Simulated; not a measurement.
# PLiTe4Zn, r2SCAN: a self-consistent calculation at fixed positions

Program: an electronic-structure code (development build), plane waves with its own PAW datasets. The cell is a known structure type with other elements put in, then strained and with its atoms displaced. It was generated, and needn't be a real material.

## Input

Lengths are in Å, energies in eV and positions fractional. Keys for the starting density, mixing and convergence are left out.

```yaml
crystal:
  lattice:
    - [-0.007619, 6.679719, 0.113053]
    - [6.412985, -0.007619, 0.017115]
    - [3.189389, 3.248236, -5.020238]
  atoms:
    - { symbol: P, position: [0.735143, 0.212486, 0.533008] }
    - { symbol: Li, position: [0.503338, 0.502063, 0.014013] }
    - { symbol: Te, position: [0.398986, 0.901996, 0.745809] }
    - { symbol: Te, position: [0.079059, 0.12531, 0.270907] }
    - { symbol: Te, position: [0.836433, 0.348653, 0.728814] }
    - { symbol: Te, position: [0.637701, 0.590201, 0.267401] }
    - { symbol: Zn, position: [0.991649, 0.994635, 0.997884] }
kpoints:
  mp_grid: { grid: [3, 4, 4], shift: [0.5, 0.5, 0.5] }
magnetization:
  spin_polarized: false
scf:
  occupations: { method: gaussian, width: 0.0135 }
  lower_state_search: "off"
hamiltonian:
  pseudopotentials: { kind: paw }
  xc: r2scan
basis:
  ecutwfc: 500
```

## Result

- Free energy: -32270.6556 eV per cell, -4610.0937 eV per atom (its zero depends on the PAW datasets)
- Energy extrapolated to zero smearing: -32270.6556 eV per cell
- Valence electrons: 84
- k-points at the start of the run: 24
- Spin: not polarised

Electrons near each atom are the smooth valence density's integral over a sphere (radii in Å: P 1.39, Li 1.40, Te 1.40, Zn 1.40). The spheres may overlap, only waves up to 11 Å⁻¹ are summed, and the values aren't ionic charges.

| Atom | Electrons |
|---|---|
| P 1 | 5.02 |
| Li 2 | 2.77 |
| Te 3 | 14.25 |
| Te 4 | 14.18 |
| Te 5 | 14.33 |
| Te 6 | 14.15 |
| Zn 7 | 11.16 |

Long-wave Fourier components of the smooth valence density, as its integral over the cell times exp(-iG·r), in electrons:

| h k l | d, Å | Re | Im |
|---|---|---|---|
| 1 0 0 | 5.670 | 7.01 | 11.6 |
| 1 0 1 | 5.495 | 6.87 | -11.0 |
| 0 1 0 | 5.437 | 10.2 | -8.38 |
| 0 1 1 | 5.411 | 9.52 | 10.9 |
| 0 0 1 | 5.083 | 4.12 | 0.65 |
| 1 -1 0 | 4.631 | 8.26 | -0.65 |
| 1 1 1 | 4.619 | 7.04 | 0.85 |
| 1 1 0 | 3.466 | 18.4 | -38.8 |
| 1 -1 -1 | 3.458 | 11.5 | 41.3 |
| 1 -1 1 | 3.390 | 13.0 | -40.8 |
| 1 1 2 | 3.373 | 9.70 | 39.0 |
| 2 0 1 | 3.338 | -24.6 | -4.11 |
| 0 2 1 | 3.207 | -25.1 | -2.32 |
| 1 0 -1 | 3.064 | 5.99 | 2.60 |

This state isn't known to be the ground state.
